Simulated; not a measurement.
# Si2Y2RuAu, r2SCAN: a self-consistent calculation at fixed positions

Program: an electronic-structure code (development build), plane waves with its own PAW datasets. The cell is a crystal's, with a point defect. It was generated, and needn't be a real material.

## Input

Lengths are in Å, energies in eV and positions fractional. Keys for the starting density, mixing and convergence are left out.

```yaml
crystal:
  lattice:
    - [4.126536, -0.073431, -0.01623]
    - [-2.126861, 3.559004, -0.017207]
    - [-0.028561, -0.051455, 7.275776]
  atoms:
    - { symbol: Si, position: [0.341569, 0.685156, 0.782274] }
    - { symbol: Si, position: [0.666048, 0.363228, 0.293287] }
    - { symbol: "Y", position: [0.0158, 0.004029, 0.976899] }
    - { symbol: "Y", position: [0.026653, 0.997416, 0.485447] }
    - { symbol: Ru, position: [0.39365, 0.747094, 0.236131] }
    - { symbol: Au, position: [0.659949, 0.339475, 0.767167] }
kpoints:
  mp_grid: { grid: [5, 5, 3], shift: [0.0, 0.0, 0.0] }
magnetization:
  spin_polarized: false
scf:
  occupations: { method: tetrahedron }
  lower_state_search: "off"
hamiltonian:
  pseudopotentials: { kind: paw }
  xc: r2scan
basis:
  ecutwfc: 500
```

## Result

- Free energy: -28054.3469 eV per cell, -4675.7245 eV per atom (its zero depends on the PAW datasets)
- Valence electrons: 65
- k-points at the start of the run: 38
- Spin: not polarised

Electrons near each atom are the smooth valence density's integral over a sphere (radii in Å: Si 1.40, Y 1.40, Ru 1.40, Au 1.40). The spheres may overlap, only waves up to 11 Å⁻¹ are summed, and the values aren't ionic charges.

| Atom | Electrons |
|---|---|
| Si 1 | 4.00 |
| Si 2 | 3.94 |
| Y 3 | 9.14 |
| Y 4 | 9.08 |
| Ru 5 | 15.48 |
| Au 6 | 18.44 |

Long-wave Fourier components of the smooth valence density, as its integral over the cell times exp(-iG·r), in electrons:

| h k l | d, Å | Re | Im |
|---|---|---|---|
| 0 0 1 | 7.275 | 2.85 | 3.23 |
| 0 0 2 | 3.638 | -14.9 | 5.71 |
| 1 -1 0 | 3.616 | -1.48 | -5.08 |
| 0 1 0 | 3.520 | 3.56 | 0.11 |
| 1 0 0 | 3.504 | -5.20 | 2.70 |
| 1 -1 1 | 3.238 | 15.9 | 1.68 |
| 1 -1 -1 | 3.238 | -18.2 | -0.24 |
| 0 1 -1 | 3.187 | -19.1 | 5.85 |
| 1 0 -1 | 3.175 | 13.1 | -1.30 |
| 0 1 1 | 3.151 | 17.8 | -5.73 |
| 1 0 1 | 3.140 | -15.7 | 2.12 |
| 1 -1 2 | 2.565 | 21.2 | 3.04 |
| 1 -1 -2 | 2.564 | 14.4 | -0.32 |
| 0 1 -2 | 2.548 | 10.8 | -0.55 |

This state isn't known to be the ground state.
